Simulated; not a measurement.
# SnTe, r2SCAN: a self-consistent calculation at fixed positions

Program: an electronic-structure code (development build), plane waves with its own PAW datasets. The cell matches entry 1539753 of the Crystallography Open Database, at 1.030 times its volume per atom.

## Input

Lengths are in Å, energies in eV and positions fractional. Keys for the starting density, mixing and convergence are left out.

```yaml
crystal:
  lattice:
    - [0.0, 3.17574, 3.17574]
    - [3.17574, 0.0, 3.17574]
    - [3.17574, 3.17574, 0.0]
  atoms:
    - { symbol: Sn, position: [0.0, 0.0, 0.0] }
    - { symbol: Te, position: [0.5, 0.5, 0.5] }
kpoints:
  mp_grid: { grid: [5, 5, 5], shift: [0.0, 0.0, 0.0] }
magnetization:
  spin_polarized: false
scf:
  occupations: { method: fermi_dirac }
  lower_state_search: "off"
hamiltonian:
  pseudopotentials: { kind: paw }
  xc: r2scan
basis:
  ecutwfc: 500
```

## Result

- Free energy: -13033.9825 eV per cell, -6516.9912 eV per atom (its zero depends on the PAW datasets)
- Energy extrapolated to zero smearing: -13033.9806 eV per cell
- Valence electrons: 30
- k-points at the start of the run: 10
- Spin: not polarised

Electrons near each atom are the smooth valence density's integral over a sphere (radii in Å: Sn 1.40, Te 1.40). The spheres may overlap, only waves up to 11 Å⁻¹ are summed, and the values aren't ionic charges.

| Atom | Electrons |
|---|---|
| Sn 1 | 12.02 |
| Te 2 | 14.10 |

Long-wave Fourier components of the smooth valence density, as its integral over the cell times exp(-iG·r), in electrons:

| h k l | d, Å | Re | Im |
|---|---|---|---|
| 0 0 1 | 3.667 | -1.56 | 0.00 |
| 0 1 0 | 3.667 | -1.56 | 0.00 |
| 1 0 0 | 3.667 | -1.56 | 0.00 |
| 1 1 1 | 3.667 | -1.56 | 0.00 |
| 0 1 1 | 3.176 | 18.3 | 0.00 |
| 1 0 1 | 3.176 | 18.3 | 0.00 |
| 1 1 0 | 3.176 | 18.3 | 0.00 |
| 0 1 -1 | 2.246 | 13.0 | 0.00 |
| 1 0 -1 | 2.246 | 13.0 | 0.00 |
| 1 1 2 | 2.246 | 13.0 | 0.00 |
| 1 2 1 | 2.246 | 13.0 | 0.00 |
| 1 -1 0 | 2.246 | 13.0 | 0.00 |
| 2 1 1 | 2.246 | 13.0 | 0.00 |
| 1 1 -1 | 1.915 | -0.65 | 0.00 |

This state isn't known to be the ground state.
